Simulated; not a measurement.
# FeSb4, r2SCAN: a self-consistent calculation at fixed positions

Program: an electronic-structure code (development build), plane waves with its own PAW datasets. The cell is a crystal's, with a point defect. It was generated, and needn't be a real material.

## Input

Lengths are in Å, energies in eV and positions fractional. Keys for the starting density, mixing and convergence are left out.

```yaml
crystal:
  lattice:
    - [5.901879, -0.065318, 0.082068]
    - [-0.07321, 6.242693, -0.008077]
    - [0.044986, -0.00395, 3.166749]
  atoms:
    - { symbol: Fe, position: [0.980224, 0.024595, 0.959082] }
    - { symbol: Sb, position: [0.160117, 0.36411, 0.019963] }
    - { symbol: Sb, position: [0.833056, 0.620042, 0.105525] }
    - { symbol: Sb, position: [0.274776, 0.843417, 0.554764] }
    - { symbol: Sb, position: [0.693746, 0.191377, 0.477477] }
kpoints:
  mp_grid: { grid: [3, 3, 6], shift: [0.0, 0.5, 0.0] }
magnetization:
  spin_polarized: false
scf:
  occupations: { method: fermi_dirac }
  lower_state_search: "off"
hamiltonian:
  pseudopotentials: { kind: paw }
  xc: r2scan
basis:
  ecutwfc: 500
```

## Result

- Free energy: -30479.4640 eV per cell, -6095.8928 eV per atom (its zero depends on the PAW datasets)
- Energy extrapolated to zero smearing: -30479.3854 eV per cell
- Valence electrons: 76
- k-points at the start of the run: 28
- Spin: not polarised

Electrons near each atom are the smooth valence density's integral over a sphere (radii in Å: Fe 1.40, Sb 1.40). The spheres may overlap, only waves up to 11 Å⁻¹ are summed, and the values aren't ionic charges.

| Atom | Electrons |
|---|---|
| Fe 1 | 16.09 |
| Sb 2 | 13.31 |
| Sb 3 | 13.22 |
| Sb 4 | 13.10 |
| Sb 5 | 13.15 |

Long-wave Fourier components of the smooth valence density, as its integral over the cell times exp(-iG·r), in electrons:

| h k l | d, Å | Re | Im |
|---|---|---|---|
| 0 1 0 | 6.242 | 8.41 | -4.47 |
| 1 0 0 | 5.899 | 21.2 | 1.44 |
| 1 -1 0 | 4.337 | -2.64 | -0.95 |
| 1 1 0 | 4.239 | 8.31 | -2.14 |
| 0 0 1 | 3.166 | 10.1 | -2.02 |
| 0 2 0 | 3.121 | 0.26 | -1.40 |
| 2 0 0 | 2.950 | -12.0 | -0.55 |
| 0 1 -1 | 2.826 | -6.81 | -10.7 |
| 1 0 1 | 2.823 | 29.8 | -0.31 |
| 0 1 1 | 2.821 | -7.35 | 6.15 |
| 1 -2 0 | 2.785 | -14.6 | 2.43 |
| 1 0 -1 | 2.757 | 15.2 | 0.36 |
| 1 2 0 | 2.733 | 39.3 | -2.25 |
| 2 -1 0 | 2.691 | 25.8 | 4.21 |

This state isn't known to be the ground state.
